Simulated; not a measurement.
# Na3F3Be2Ru2, PBE: a self-consistent calculation at fixed positions

Program: an electronic-structure code (development build), plane waves with its own PAW datasets. The cell is a stack of two films. It was generated, and needn't be a real material.

## Input

Lengths are in Å, energies in eV and positions fractional. Keys for the starting density, mixing and convergence are left out.

```yaml
crystal:
  lattice:
    - [3.098586, -0.000165, 0.005869]
    - [-0.849195, -2.821459, 0.008616]
    - [0.028267, -0.053149, 15.019694]
  atoms:
    - { symbol: Na, position: [0.52318, 0.831417, 0.04728] }
    - { symbol: Na, position: [0.84837, 0.516136, 0.262168] }
    - { symbol: Na, position: [0.200702, 0.154088, 0.467079] }
    - { symbol: F, position: [0.206482, 0.184793, 0.154449] }
    - { symbol: F, position: [0.534428, 0.836324, 0.371324] }
    - { symbol: F, position: [0.835473, 0.511432, 0.575291] }
    - { symbol: Be, position: [0.994635, 0.113445, 0.769119] }
    - { symbol: Be, position: [0.003741, 0.096544, 0.935364] }
    - { symbol: Ru, position: [0.502917, 0.58686, 0.685669] }
    - { symbol: Ru, position: [0.50701, 0.620153, 0.849509] }
kpoints:
  mp_grid: { grid: [6, 6, 2], shift: [0.5, 0.5, 0.0] }
magnetization:
  spin_polarized: false
scf:
  occupations: { method: fermi_dirac }
  lower_state_search: "off"
hamiltonian:
  pseudopotentials: { kind: paw }
  xc: pbe
basis:
  ecutwfc: 420
```

## Result

- Free energy: -18829.6330 eV per cell, -1882.9633 eV per atom (its zero depends on the PAW datasets)
- Energy extrapolated to zero smearing: -18829.5609 eV per cell
- Valence electrons: 84
- k-points at the start of the run: 36
- Spin: not polarised

Electrons near each atom are the smooth valence density's integral over a sphere (radii in Å: Na 1.40, F 0.96, Be 1.31, Ru 1.40). The spheres may overlap, only waves up to 11 Å⁻¹ are summed, and the values aren't ionic charges.

| Atom | Electrons |
|---|---|
| Na 1 | 8.51 |
| Na 2 | 8.31 |
| Na 3 | 8.37 |
| F 4 | 6.69 |
| F 5 | 6.71 |
| F 6 | 6.72 |
| Be 7 | 2.83 |
| Be 8 | 2.12 |
| Ru 9 | 15.25 |
| Ru 10 | 15.42 |

Long-wave Fourier components of the smooth valence density, as its integral over the cell times exp(-iG·r), in electrons:

| h k l | d, Å | Re | Im |
|---|---|---|---|
| 0 0 1 | 15.019 | -2.90 | 8.97 |
| 0 0 2 | 7.510 | -7.73 | -0.12 |
| 0 0 3 | 5.006 | -2.38 | -3.15 |
| 0 0 4 | 3.755 | -6.87 | -0.51 |
| 0 0 5 | 3.004 | -5.76 | -17.3 |
| 1 0 0 | 2.967 | -19.7 | 1.19 |
| 1 0 1 | 2.914 | -9.52 | -15.0 |
| 1 0 -1 | 2.908 | -5.98 | 12.7 |
| 0 1 0 | 2.821 | -13.5 | 11.3 |
| 0 1 1 | 2.777 | -5.11 | -7.23 |
| 0 1 -1 | 2.769 | 11.8 | 18.9 |
| 1 0 2 | 2.765 | 2.54 | -11.2 |
| 1 0 -2 | 2.754 | 3.22 | -0.47 |
| 0 1 2 | 2.647 | 9.43 | -0.63 |

This state isn't known to be the ground state.
